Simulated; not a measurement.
# Ge4Hf2, ωPBEh: a self-consistent calculation at fixed positions

Program: an electronic-structure code (development build), plane waves with its own PAW datasets. The cell is a known structure type with other elements put in, at an estimated volume. It was generated, and needn't be a real material.

## Input

Lengths are in Å, energies in eV and positions fractional. Keys for the starting density, mixing and convergence are left out.

```yaml
crystal:
  lattice:
    - [3.908119, 0.0, 0.0]
    - [1.954059, -7.722281, 0.0]
    - [0.0, 0.0, -3.878519]
  atoms:
    - { symbol: Ge, position: [0.75, 0.5, 0.75] }
    - { symbol: Ge, position: [0.25, 0.5, 0.25] }
    - { symbol: Hf, position: [0.106, 0.788, 0.75] }
    - { symbol: Hf, position: [0.894, 0.212, 0.25] }
    - { symbol: Ge, position: [0.441, 0.118, 0.75] }
    - { symbol: Ge, position: [0.559, 0.882, 0.25] }
kpoints:
  mp_grid: { grid: [3, 2, 3], shift: [0, 0, 0] }
magnetization:
  spin_polarized: false
scf:
  occupations: { method: fermi_dirac }
hamiltonian:
  pseudopotentials: { kind: paw }
  xc: wpbeh
basis:
  ecutwfc: 420
```

## Result

The hybrid ran on the mesh above. Its free energy and density were then corrected to a 5×3×5 mesh, by adding the change that a PBE run showed between the two meshes.

- Free energy: -48610.3081 eV per cell, -8101.7180 eV per atom (its zero depends on the PAW datasets)
- Valence electrons: 108
- k-points at the start of the run: 8
- Spin: not polarised

Electrons near each atom are the smooth valence density's integral over a sphere (radii in Å: Ge 1.40, Hf 1.40). The spheres may overlap, only waves up to 11 Å⁻¹ are summed, and the values aren't ionic charges.

| Atom | Electrons |
|---|---|
| Ge 1 | 12.93 |
| Ge 2 | 12.93 |
| Hf 3 | 23.82 |
| Hf 4 | 23.82 |
| Ge 5 | 13.06 |
| Ge 6 | 13.06 |

Long-wave Fourier components of the smooth valence density, as its integral over the cell times exp(-iG·r), in electrons:

| h k l | d, Å | Re | Im |
|---|---|---|---|
| 0 1 0 | 7.722 | 4.52 | 0.00 |
| 0 2 0 | 3.861 | -11.7 | 0.00 |
| 1 0 0 | 3.789 | 10.8 | 0.00 |
| 1 1 0 | 3.789 | 10.8 | 0.00 |
| 0 1 1 | 3.466 | -22.5 | 0.00 |
| 0 1 -1 | 3.466 | 22.5 | 0.00 |
| 1 2 0 | 3.113 | -23.4 | 0.00 |
| 1 -1 0 | 3.113 | -23.4 | 0.00 |
| 0 2 1 | 2.736 | 3.44 | 0.00 |
| 0 2 -1 | 2.736 | -3.44 | 0.00 |
| 1 0 1 | 2.710 | 8.25 | 0.00 |
| 1 0 -1 | 2.710 | -8.25 | 0.00 |
| 1 1 1 | 2.710 | -8.25 | 0.00 |
| 1 1 -1 | 2.710 | 8.25 | 0.00 |

This state isn't known to be the ground state.
